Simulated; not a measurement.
# FeLi2As2, PBE: a self-consistent calculation at fixed positions

Program: an electronic-structure code (development build), plane waves with its own PAW datasets. The cell is a crystal's, with a point defect. It was generated, and needn't be a real material.

## Input

Lengths are in Å, energies in eV and positions fractional. Keys for the starting density, mixing and convergence are left out.

```yaml
crystal:
  lattice:
    - [3.797409, 0.006753, 0.046021]
    - [0.006753, 3.850615, -0.055707]
    - [0.077379, -0.093666, 6.238123]
  atoms:
    - { symbol: Fe, position: [0.005464, 0.995127, 0.005021] }
    - { symbol: Li, position: [0.502432, 0.996664, 0.757474] }
    - { symbol: Li, position: [0.996065, 0.487562, 0.24282] }
    - { symbol: As, position: [0.495436, 0.005637, 0.251254] }
    - { symbol: As, position: [0.994561, 0.497325, 0.758295] }
kpoints:
  mp_grid: { grid: [5, 5, 3], shift: [0.0, 0.0, 0.0] }
magnetization:
  spin_polarized: false
scf:
  occupations: { method: fermi_dirac }
  lower_state_search: "off"
hamiltonian:
  pseudopotentials: { kind: paw }
  xc: pbe
basis:
  ecutwfc: 420
```

## Result

- Free energy: -14602.5045 eV per cell, -2920.5009 eV per atom (its zero depends on the PAW datasets)
- Energy extrapolated to zero smearing: -14602.4167 eV per cell
- Valence electrons: 52
- k-points at the start of the run: 38
- Spin: not polarised

Electrons near each atom are the smooth valence density's integral over a sphere (radii in Å: Fe 1.40, Li 1.40, As 1.40). The spheres may overlap, only waves up to 11 Å⁻¹ are summed, and the values aren't ionic charges.

| Atom | Electrons |
|---|---|
| Fe 1 | 15.75 |
| Li 2 | 2.87 |
| Li 3 | 2.89 |
| As 4 | 13.99 |
| As 5 | 13.98 |

Long-wave Fourier components of the smooth valence density, as its integral over the cell times exp(-iG·r), in electrons:

| h k l | d, Å | Re | Im |
|---|---|---|---|
| 0 0 1 | 6.235 | 15.5 | -0.48 |
| 0 1 0 | 3.849 | 12.9 | -0.34 |
| 1 0 0 | 3.796 | 12.8 | -0.29 |
| 0 1 -1 | 3.320 | 11.8 | 18.2 |
| 1 0 1 | 3.279 | 11.9 | 16.6 |
| 0 1 1 | 3.233 | 10.9 | -17.2 |
| 1 0 -1 | 3.208 | 13.1 | -17.1 |
| 0 0 2 | 3.117 | -12.6 | 0.49 |
| 1 1 0 | 2.709 | -11.3 | -0.64 |
| 1 -1 0 | 2.697 | -11.3 | -1.29 |
| 1 -1 1 | 2.511 | 9.19 | -0.98 |
| 1 1 -1 | 2.487 | 9.20 | 0.24 |
| 1 1 1 | 2.481 | 9.85 | -0.36 |
| 0 1 -2 | 2.458 | 9.83 | 1.91 |

This state isn't known to be the ground state.
